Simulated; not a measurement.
# CoGa8N9, r2SCAN +U: a self-consistent calculation at fixed positions

Program: an electronic-structure code (development build), plane waves with its own PAW datasets. The cell is a slab in vacuum. It was generated, and needn't be a real material.

## Input

Lengths are in Å, energies in eV and positions fractional. Keys for the starting density, mixing and convergence are left out.

```yaml
crystal:
  lattice:
    - [9.8460024, 0.0, 0.0]
    - [-4.9230012, 8.5268882, 0.0]
    - [0.0, 0.0, 12.0]
  atoms:
    - { symbol: Co, position: [0.0, 0.0, 0.5], spin: 3.0 }
    - { symbol: Ga, position: [0.0, 0.333333333, 0.5] }
    - { symbol: Ga, position: [0.0, 0.666666667, 0.5] }
    - { symbol: Ga, position: [0.333333333, 0.0, 0.5] }
    - { symbol: Ga, position: [0.333333333, 0.333333333, 0.5] }
    - { symbol: Ga, position: [0.333333333, 0.666666667, 0.5] }
    - { symbol: Ga, position: [0.666666667, 0.0, 0.5] }
    - { symbol: Ga, position: [0.666666667, 0.333333333, 0.5] }
    - { symbol: Ga, position: [0.666666667, 0.666666667, 0.5] }
    - { symbol: "N", position: [0.110593707, 0.221187413, 0.5] }
    - { symbol: "N", position: [0.111111111, 0.555555556, 0.5] }
    - { symbol: "N", position: [0.110593707, 0.889406293, 0.5] }
    - { symbol: "N", position: [0.444444444, 0.222222222, 0.5] }
    - { symbol: "N", position: [0.444444444, 0.555555556, 0.5] }
    - { symbol: "N", position: [0.444444444, 0.888888889, 0.5] }
    - { symbol: "N", position: [0.777777778, 0.222222222, 0.5] }
    - { symbol: "N", position: [0.777777778, 0.555555556, 0.5] }
    - { symbol: "N", position: [0.778812587, 0.889406293, 0.5] }
kpoints:
  mp_grid: { grid: [2, 2, 1], shift: [0.0, 0.0, 0.0] }
magnetization:
  spin_polarized: true
scf:
  occupations: { method: fermi_dirac, width: 0.0709 }
hamiltonian:
  pseudopotentials: { kind: paw }
  xc: r2scan
  hubbard:
    projectors: all-electron-ortho-atomic
    sites: [{ species: Co, l: d, u_eff: 2.07 }]
basis:
  ecutwfc: 500
total_charge: -1
```

## Result

- Free energy: -38916.8214 eV per cell, -2162.0456 eV per atom (its zero depends on the PAW datasets)
- Energy extrapolated to zero smearing: -38916.8201 eV per cell
- Valence electrons: 167
- k-points at the start of the run: 4 (the crystal's symmetry wasn't imposed)
- Spin: collinear
- Total spin moment of the cell: about 3.0 μB

Electrons near each atom are the smooth valence density's integral over a sphere (radii in Å: Co 1.39, Ga 1.40, N 1.02). The spheres may overlap, only waves up to 11 Å⁻¹ are summed, and the values aren't ionic charges. The spin moments are the program's own, from other spheres that don't overlap.

| Atom | Electrons | Spin moment, μB |
|---|---|---|
| Co 1 | 16.96 | 2.36 |
| Ga 2 | 12.69 | 0.01 |
| Ga 3 | 12.69 | 0.01 |
| Ga 4 | 12.69 | 0.01 |
| Ga 5 | 12.69 | 0.01 |
| Ga 6 | 12.68 | 0.00 |
| Ga 7 | 12.69 | 0.01 |
| Ga 8 | 12.70 | 0.00 |
| Ga 9 | 12.69 | 0.01 |
| N 10 | 4.93 | 0.03 |
| N 11 | 4.95 | 0.01 |
| N 12 | 4.93 | 0.05 |
| N 13 | 4.94 | 0.00 |
| N 14 | 4.95 | 0.01 |
| N 15 | 4.95 | 0.02 |
| N 16 | 4.94 | 0.00 |
| N 17 | 4.95 | 0.00 |
| N 18 | 4.93 | 0.05 |

Eigenvalues of the Hubbard occupation matrices (spin up; spin down):

- Co 1 3d: 0.97 0.98 0.98 0.99 0.99; 0.07 0.15 0.20 0.94 0.98

Long-wave Fourier components of the smooth valence density, as its integral over the cell times exp(-iG·r), in electrons:

| h k l | d, Å | Re | Im |
|---|---|---|---|
| 0 0 1 | 12.000 | -162 | 0.00 |
| 1 0 0 | 8.527 | 4.23 | -0.03 |
| 1 -1 0 | 8.527 | 4.23 | 0.03 |
| 0 1 0 | 8.527 | 4.21 | 0.00 |
| 1 0 1 | 6.951 | -4.14 | 0.02 |
| 1 0 -1 | 6.951 | -4.14 | 0.02 |
| 1 -1 1 | 6.951 | -4.14 | -0.02 |
| 1 -1 -1 | 6.951 | -4.14 | -0.02 |
| 0 1 1 | 6.951 | -4.12 | 0.00 |
| 0 1 -1 | 6.951 | -4.12 | 0.00 |
| 0 0 2 | 6.000 | 150 | 0.00 |
| 2 -1 0 | 4.923 | 4.05 | 0.00 |
| 1 1 0 | 4.923 | 4.01 | 0.02 |
| 1 -2 0 | 4.923 | 4.01 | -0.02 |

This state isn't known to be the ground state.
